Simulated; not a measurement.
# TeGeS3Fe3, a composed functional: a self-consistent calculation at fixed positions

Program: an electronic-structure code (development build), plane waves with its own PAW datasets. The cell is a known structure type with other elements put in, at an estimated volume. It was generated, and needn't be a real material.

## Input

Lengths are in Å, energies in eV and positions fractional. Keys for the starting density, mixing and convergence are left out.

```yaml
crystal:
  lattice:
    - [3.57231203, 2.06247703, 3.365087]
    - [-3.57231203, 2.06247703, 3.365087]
    - [0.0, -4.12495505, 3.365087]
  atoms:
    - { symbol: Te, position: [0.25, 0.25, 0.25] }
    - { symbol: Ge, position: [0.5705, 0.5705, 0.5705] }
    - { symbol: S, position: [0.97437, 0.46562, 0.97437] }
    - { symbol: S, position: [0.97437, 0.97437, 0.46562] }
    - { symbol: S, position: [0.46562, 0.97437, 0.97437] }
    - { symbol: Fe, position: [0.76984, 0.19811, 0.76984] }
    - { symbol: Fe, position: [0.76984, 0.76984, 0.19811] }
    - { symbol: Fe, position: [0.19811, 0.76984, 0.76984] }
kpoints:
  mp_grid: { grid: [4, 4, 4], shift: [0.5, 0.5, 0.5] }
magnetization:
  spin_polarized: false
scf:
  occupations: { method: fermi_dirac }
  lower_state_search: "off"
hamiltonian:
  pseudopotentials: { kind: paw }
  xc: { exchange: r2scan, correlation: pbesol }
basis:
  ecutwfc: 500
```

## Result

- Free energy: -27503.8366 eV per cell, -3437.9796 eV per atom (its zero depends on the PAW datasets)
- Energy extrapolated to zero smearing: -27503.6946 eV per cell
- Valence electrons: 96
- k-points at the start of the run: 10
- Spin: not polarised

Electrons near each atom are the smooth valence density's integral over a sphere (radii in Å: Te 1.40, Ge 1.40, S 1.32, Fe 1.40). The spheres may overlap, only waves up to 11 Å⁻¹ are summed, and the values aren't ionic charges.

| Atom | Electrons |
|---|---|
| Te 1 | 14.32 |
| Ge 2 | 13.03 |
| S 3 | 5.70 |
| S 4 | 5.70 |
| S 5 | 5.70 |
| Fe 6 | 15.91 |
| Fe 7 | 15.91 |
| Fe 8 | 15.91 |

Long-wave Fourier components of the smooth valence density, as its integral over the cell times exp(-iG·r), in electrons:

| h k l | d, Å | Re | Im |
|---|---|---|---|
| 0 0 1 | 5.275 | 1.58 | 7.46 |
| 1 0 0 | 5.275 | 1.58 | 7.46 |
| 0 1 0 | 5.275 | 1.58 | 7.46 |
| 1 0 1 | 3.911 | 5.38 | -1.68 |
| 0 1 1 | 3.911 | 5.38 | -1.68 |
| 1 1 0 | 3.911 | 5.38 | -1.68 |
| 1 -1 0 | 3.572 | 7.79 | 0.00 |
| 0 1 -1 | 3.572 | 7.79 | 0.00 |
| 1 0 -1 | 3.572 | 7.79 | 0.00 |
| 1 1 1 | 3.365 | -13.3 | 51.9 |
| 1 -1 1 | 2.958 | -14.9 | -37.6 |
| 1 1 -1 | 2.958 | -14.9 | -37.6 |
| 1 -1 -1 | 2.958 | -14.9 | 37.6 |
| 0 0 2 | 2.638 | -25.9 | -5.98 |

This state isn't known to be the ground state.
